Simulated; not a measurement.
# Ni6B2Pr2, r2SCAN: a self-consistent calculation at fixed positions

Program: an electronic-structure code (development build), plane waves with its own PAW datasets. The cell is a known structure type with other elements put in, at an estimated volume. It was generated, and needn't be a real material.

## Input

Lengths are in Å, energies in eV and positions fractional. Keys for the starting density, mixing and convergence are left out.

```yaml
crystal:
  lattice:
    - [4.05512233, 0.0, 0.0]
    - [0.0, 4.05512233, 0.0]
    - [0.0, 0.0, 8.11024466]
  atoms:
    - { symbol: Ni, position: [0.0, 0.5, 0.25], spin: 2.0 }
    - { symbol: Ni, position: [0.0, 0.5, 0.75], spin: -2.0 }
    - { symbol: Ni, position: [0.5, 0.0, 0.25], spin: 2.0 }
    - { symbol: Ni, position: [0.5, 0.0, 0.75], spin: -2.0 }
    - { symbol: Ni, position: [0.5, 0.5, 0.0], spin: 2.0 }
    - { symbol: Ni, position: [0.5, 0.5, 0.5], spin: -2.0 }
    - { symbol: B, position: [0.5, 0.5, 0.25] }
    - { symbol: B, position: [0.5, 0.5, 0.75] }
    - { symbol: Pr, position: [0.0, 0.0, 0.0], spin: 2.0 }
    - { symbol: Pr, position: [0.0, 0.0, 0.5], spin: -2.0 }
kpoints:
  mp_grid: { grid: [5, 5, 3], shift: [0.5, 0.5, 0.5] }
magnetization:
  spin_polarized: true
scf:
  occupations: { method: fermi_dirac, width: 0.0104 }
hamiltonian:
  pseudopotentials: { kind: paw }
  xc: r2scan
basis:
  ecutwfc: 500
```

## Result

- Free energy: -49284.8107 eV per cell, -4928.4811 eV per atom (its zero depends on the PAW datasets)
- Energy extrapolated to zero smearing: -49284.8097 eV per cell
- Valence electrons: 140
- k-points at the start of the run: 38 (the crystal's symmetry wasn't imposed)
- Spin: collinear
- Total spin moment of the cell: about 1.1 μB

Electrons near each atom are the smooth valence density's integral over a sphere (radii in Å: Ni 1.38, B 1.15, Pr 1.40). The spheres may overlap, only waves up to 11 Å⁻¹ are summed, and the values aren't ionic charges. The spin moments are the program's own, from other spheres that don't overlap.

| Atom | Electrons | Spin moment, μB |
|---|---|---|
| Ni 1 | 17.83 | -0.42 |
| Ni 2 | 17.83 | -0.42 |
| Ni 3 | 17.83 | -0.47 |
| Ni 4 | 17.83 | -0.47 |
| Ni 5 | 17.83 | -0.48 |
| Ni 6 | 17.83 | -0.48 |
| B 7 | 3.11 | -0.09 |
| B 8 | 3.11 | -0.10 |
| Pr 9 | 10.42 | 1.99 |
| Pr 10 | 10.42 | 1.99 |

Long-wave Fourier components of the smooth valence density, as its integral over the cell times exp(-iG·r), in electrons:

| h k l | d, Å | Re | Im |
|---|---|---|---|
| 0 0 2 | 4.055 | -18.8 | 0.00 |
| 0 1 0 | 4.055 | -18.8 | 0.00 |
| 1 0 0 | 4.055 | -18.8 | 0.00 |
| 0 1 2 | 2.867 | -13.6 | 0.00 |
| 0 1 -2 | 2.867 | -13.6 | 0.00 |
| 1 0 2 | 2.867 | -13.7 | 0.00 |
| 1 0 -2 | 2.867 | -13.7 | 0.00 |
| 1 1 0 | 2.867 | -13.6 | 0.00 |
| 1 -1 0 | 2.867 | -13.6 | 0.00 |
| 1 1 2 | 2.341 | 76.4 | 0.00 |
| 1 1 -2 | 2.341 | 76.4 | 0.00 |
| 1 -1 2 | 2.341 | 76.4 | 0.00 |
| 1 -1 -2 | 2.341 | 76.4 | 0.00 |
| 0 0 4 | 2.028 | 69.5 | 0.00 |

This state isn't known to be the ground state. An open f shell has many self-consistent states, and a run often ends in a higher one.
